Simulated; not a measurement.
# TlBa3Cl2O5, r2SCAN: a self-consistent calculation at fixed positions

Program: an electronic-structure code (development build), plane waves with its own PAW datasets. The cell is a crystal's, with a point defect. It was generated, and needn't be a real material.

## Input

Lengths are in Å, energies in eV and positions fractional. Keys for the starting density, mixing and convergence are left out.

```yaml
crystal:
  lattice:
    - [-0.020079, 4.397104, -0.019668]
    - [4.408968, -0.020079, 0.001212]
    - [2.19091, 2.24586, -12.858594]
  atoms:
    - { symbol: Tl, position: [0.601443, 0.560502, 0.825936] }
    - { symbol: Ba, position: [0.005132, 0.989633, 0.993238] }
    - { symbol: Ba, position: [0.148704, 0.183523, 0.675682] }
    - { symbol: Ba, position: [0.827267, 0.833899, 0.329159] }
    - { symbol: Cl, position: [0.69281, 0.718582, 0.584363] }
    - { symbol: Cl, position: [0.295384, 0.300556, 0.418316] }
    - { symbol: O, position: [0.497604, 0.483866, 0.993896] }
    - { symbol: O, position: [0.583064, 0.121608, 0.811896] }
    - { symbol: O, position: [0.074773, 0.556549, 0.815785] }
    - { symbol: O, position: [0.377664, 0.875412, 0.183521] }
    - { symbol: O, position: [0.913744, 0.392068, 0.187094] }
kpoints:
  mp_grid: { grid: [4, 4, 2], shift: [0.5, 0.5, 0.5] }
magnetization:
  spin_polarized: false
scf:
  occupations: { method: fermi_dirac }
  lower_state_search: "off"
hamiltonian:
  pseudopotentials: { kind: paw }
  xc: r2scan
basis:
  ecutwfc: 500
```

## Result

- Free energy: -34365.8933 eV per cell, -3124.1721 eV per atom (its zero depends on the PAW datasets)
- Energy extrapolated to zero smearing: -34365.7257 eV per cell
- Valence electrons: 87
- k-points at the start of the run: 16
- Spin: not polarised

Electrons near each atom are the smooth valence density's integral over a sphere (radii in Å: Tl 1.40, Ba 1.40, Cl 1.28, O 0.95). The spheres may overlap, only waves up to 11 Å⁻¹ are summed, and the values aren't ionic charges.

| Atom | Electrons |
|---|---|
| Tl 1 | 11.55 |
| Ba 2 | 7.25 |
| Ba 3 | 7.35 |
| Ba 4 | 7.30 |
| Cl 5 | 6.23 |
| Cl 6 | 6.23 |
| O 7 | 5.46 |
| O 8 | 5.66 |
| O 9 | 5.63 |
| O 10 | 5.27 |
| O 11 | 5.27 |

Long-wave Fourier components of the smooth valence density, as its integral over the cell times exp(-iG·r), in electrons:

| h k l | d, Å | Re | Im |
|---|---|---|---|
| 0 0 1 | 12.849 | 9.96 | 11.9 |
| 0 0 2 | 6.425 | -11.4 | 10.1 |
| 0 1 0 | 4.346 | -7.34 | 1.60 |
| 0 1 1 | 4.345 | -1.44 | -7.40 |
| 1 0 1 | 4.340 | -5.14 | -4.97 |
| 1 0 0 | 4.327 | -3.61 | 4.73 |
| 0 0 3 | 4.283 | -7.18 | -0.77 |
| 1 0 2 | 3.926 | -5.52 | -8.99 |
| 0 1 -1 | 3.921 | -6.99 | 8.59 |
| 0 1 2 | 3.919 | 1.17 | -7.80 |
| 1 0 -1 | 3.897 | -0.32 | 7.80 |
| 1 0 3 | 3.356 | 1.34 | -2.35 |
| 0 1 -2 | 3.347 | 1.13 | 5.96 |
| 0 1 3 | 3.345 | 2.19 | -0.78 |

This state isn't known to be the ground state.
